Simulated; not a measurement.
# Os2, a composed functional: a self-consistent calculation at fixed positions

Program: an electronic-structure code (development build), plane waves with its own PAW datasets. The cell is a known structure type with other elements put in, then strained and with its atoms displaced. It was generated, and needn't be a real material.

## Input

Lengths are in Å, energies in eV and positions fractional. Keys for the starting density, mixing and convergence are left out.

```yaml
crystal:
  lattice:
    - [1.378512, 2.332464, -0.020691]
    - [-1.322411, 2.300075, -0.139032]
    - [0.191101, -0.148913, 4.467509]
  atoms:
    - { symbol: Os, position: [0.331219, 0.302184, 0.261796] }
    - { symbol: Os, position: [0.677868, 0.64905, 0.770031] }
kpoints:
  mp_grid: { grid: [8, 8, 4], shift: [0.0, 0.5, 0.0] }
magnetization:
  spin_polarized: false
scf:
  occupations: { method: fermi_dirac }
  lower_state_search: "off"
hamiltonian:
  pseudopotentials: { kind: paw }
  xc: { exchange: r2scan, correlation: pbesol }
basis:
  ecutwfc: 500
```

## Result

- Free energy: -22820.5475 eV per cell, -11410.2737 eV per atom (its zero depends on the PAW datasets)
- Energy extrapolated to zero smearing: -22820.5195 eV per cell
- Valence electrons: 32
- k-points at the start of the run: 128
- Spin: not polarised

Electrons near each atom are the smooth valence density's integral over a sphere (radii in Å: Os 1.40). The spheres may overlap, only waves up to 11 Å⁻¹ are summed, and the values aren't ionic charges.

| Atom | Electrons |
|---|---|
| Os 1 | 15.26 |
| Os 2 | 15.26 |

Long-wave Fourier components of the smooth valence density, as its integral over the cell times exp(-iG·r), in electrons:

| h k l | d, Å | Re | Im |
|---|---|---|---|
| 0 0 1 | 4.447 | 0.63 | -0.06 |
| 1 0 0 | 2.356 | -6.20 | 0.18 |
| 1 1 0 | 2.312 | -7.37 | -0.92 |
| 0 1 0 | 2.298 | -5.89 | -0.91 |
| 0 0 2 | 2.223 | -12.0 | 2.42 |
| 0 1 -1 | 2.139 | 9.74 | 2.52 |
| 1 0 1 | 2.119 | -10.1 | 1.30 |
| 1 1 -1 | 2.112 | -9.15 | -2.09 |
| 1 0 -1 | 2.047 | 9.21 | 0.66 |
| 1 1 1 | 1.995 | 8.09 | 0.20 |
| 0 1 1 | 1.956 | -8.69 | -0.46 |
| 0 1 -2 | 1.693 | 3.42 | 1.26 |
| 1 1 -2 | 1.661 | 3.37 | 1.13 |
| 1 0 2 | 1.652 | 2.70 | -0.63 |

This state isn't known to be the ground state.
